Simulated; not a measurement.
# Pd2Tl4, r2SCAN: a self-consistent calculation at fixed positions

Program: an electronic-structure code (development build), plane waves with its own PAW datasets. The cell is a known structure type with other elements put in, then strained and with its atoms displaced. It was generated, and needn't be a real material.

## Input

Lengths are in Å, energies in eV and positions fractional. Keys for the starting density, mixing and convergence are left out.

```yaml
crystal:
  lattice:
    - [0.033992, -0.001893, 5.630812]
    - [3.366369, -3.385564, 2.837401]
    - [3.39723, 3.450417, -2.795731]
  atoms:
    - { symbol: Pd, position: [0.221792, 0.006826, 0.98727] }
    - { symbol: Pd, position: [0.694621, 0.076811, 0.039118] }
    - { symbol: Tl, position: [0.635268, 0.522325, 0.802026] }
    - { symbol: Tl, position: [0.156675, 0.195219, 0.462823] }
    - { symbol: Tl, position: [0.303503, 0.509622, 0.151286] }
    - { symbol: Tl, position: [0.794985, 0.853406, 0.482579] }
kpoints:
  mp_grid: { grid: [4, 4, 4], shift: [0.0, 0.5, 0.5] }
magnetization:
  spin_polarized: false
scf:
  occupations: { method: fermi_dirac }
  lower_state_search: "off"
hamiltonian:
  pseudopotentials: { kind: paw }
  xc: r2scan
basis:
  ecutwfc: 500
```

## Result

- Free energy: -59806.3233 eV per cell, -9967.7205 eV per atom (its zero depends on the PAW datasets)
- Energy extrapolated to zero smearing: -59806.2971 eV per cell
- Valence electrons: 88
- k-points at the start of the run: 32
- Spin: not polarised

Electrons near each atom are the smooth valence density's integral over a sphere (radii in Å: Pd 1.40, Tl 1.40). The spheres may overlap, only waves up to 11 Å⁻¹ are summed, and the values aren't ionic charges.

| Atom | Electrons |
|---|---|
| Pd 1 | 17.35 |
| Pd 2 | 17.43 |
| Tl 3 | 11.32 |
| Tl 4 | 11.36 |
| Tl 5 | 11.42 |
| Tl 6 | 11.35 |

Long-wave Fourier components of the smooth valence density, as its integral over the cell times exp(-iG·r), in electrons:

| h k l | d, Å | Re | Im |
|---|---|---|---|
| 0 0 1 | 4.853 | 19.2 | -4.53 |
| 0 1 0 | 4.761 | 18.1 | -7.08 |
| 1 1 0 | 4.353 | 1.49 | 0.82 |
| 1 1 -1 | 4.347 | 0.39 | -1.54 |
| 1 0 0 | 4.343 | -3.86 | -1.26 |
| 1 0 -1 | 4.301 | -3.47 | -1.83 |
| 0 1 -1 | 3.417 | 12.6 | -0.86 |
| 0 1 1 | 3.381 | 6.39 | -8.57 |
| 2 1 -1 | 2.815 | 4.41 | -5.98 |
| 1 0 1 | 2.703 | -15.5 | -5.64 |
| 1 1 1 | 2.696 | 24.7 | 3.47 |
| 1 1 -2 | 2.692 | -23.8 | 4.57 |
| 1 2 -1 | 2.673 | 22.4 | -5.64 |
| 1 0 -2 | 2.672 | 7.90 | -5.44 |

This state isn't known to be the ground state.
